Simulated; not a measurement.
# C4Mn2, r2SCAN: a self-consistent calculation at fixed positions

Program: an electronic-structure code (development build), plane waves with its own PAW datasets. The cell is a known structure type with other elements put in, at an estimated volume. It was generated, and needn't be a real material.

## Input

Lengths are in Å, energies in eV and positions fractional. Keys for the starting density, mixing and convergence are left out.

```yaml
crystal:
  lattice:
    - [4.388801, 0.0, 0.0]
    - [0.0, 4.388801, 0.0]
    - [0.0, 0.0, 2.934904]
  atoms:
    - { symbol: C, position: [0.306, 0.306, 0.0] }
    - { symbol: C, position: [0.194, 0.806, 0.5] }
    - { symbol: C, position: [0.694, 0.694, 0.0] }
    - { symbol: C, position: [0.806, 0.194, 0.5] }
    - { symbol: Mn, position: [0.0, 0.0, 0.0] }
    - { symbol: Mn, position: [0.5, 0.5, 0.5] }
kpoints:
  mp_grid: { grid: [4, 4, 6], shift: [0.0, 0.0, 0.5] }
magnetization:
  spin_polarized: false
scf:
  occupations: { method: cold, width: 0.0344 }
  lower_state_search: "off"
hamiltonian:
  pseudopotentials: { kind: paw }
  xc: r2scan
basis:
  ecutwfc: 500
```

## Result

- Free energy: -8803.6069 eV per cell, -1467.2678 eV per atom (its zero depends on the PAW datasets)
- Energy extrapolated to zero smearing: -8803.6069 eV per cell
- Valence electrons: 46
- k-points at the start of the run: 18
- Spin: not polarised

Electrons near each atom are the smooth valence density's integral over a sphere (radii in Å: C 1.06, Mn 1.40). The spheres may overlap, only waves up to 11 Å⁻¹ are summed, and the values aren't ionic charges.

| Atom | Electrons |
|---|---|
| C 1 | 3.72 |
| C 2 | 3.72 |
| C 3 | 3.72 |
| C 4 | 3.72 |
| Mn 5 | 16.32 |
| Mn 6 | 16.32 |

Long-wave Fourier components of the smooth valence density, as its integral over the cell times exp(-iG·r), in electrons:

| h k l | d, Å | Re | Im |
|---|---|---|---|
| 1 1 0 | 3.103 | 22.3 | 0.00 |
| 1 -1 0 | 3.103 | 22.3 | 0.00 |
| 0 1 1 | 2.440 | 15.6 | 0.00 |
| 0 1 -1 | 2.440 | 15.6 | 0.00 |
| 1 0 1 | 2.440 | 15.6 | 0.00 |
| 1 0 -1 | 2.440 | 15.6 | 0.00 |
| 0 2 0 | 2.194 | 11.8 | 0.00 |
| 2 0 0 | 2.194 | 11.8 | 0.00 |
| 1 1 1 | 2.132 | -4.67 | 0.00 |
| 1 1 -1 | 2.132 | -4.67 | 0.00 |
| 1 -1 1 | 2.132 | 4.67 | 0.00 |
| 1 -1 -1 | 2.132 | 4.67 | 0.00 |
| 1 2 0 | 1.963 | 2.57 | 0.00 |
| 1 -2 0 | 1.963 | -2.57 | 0.00 |

This state isn't known to be the ground state.
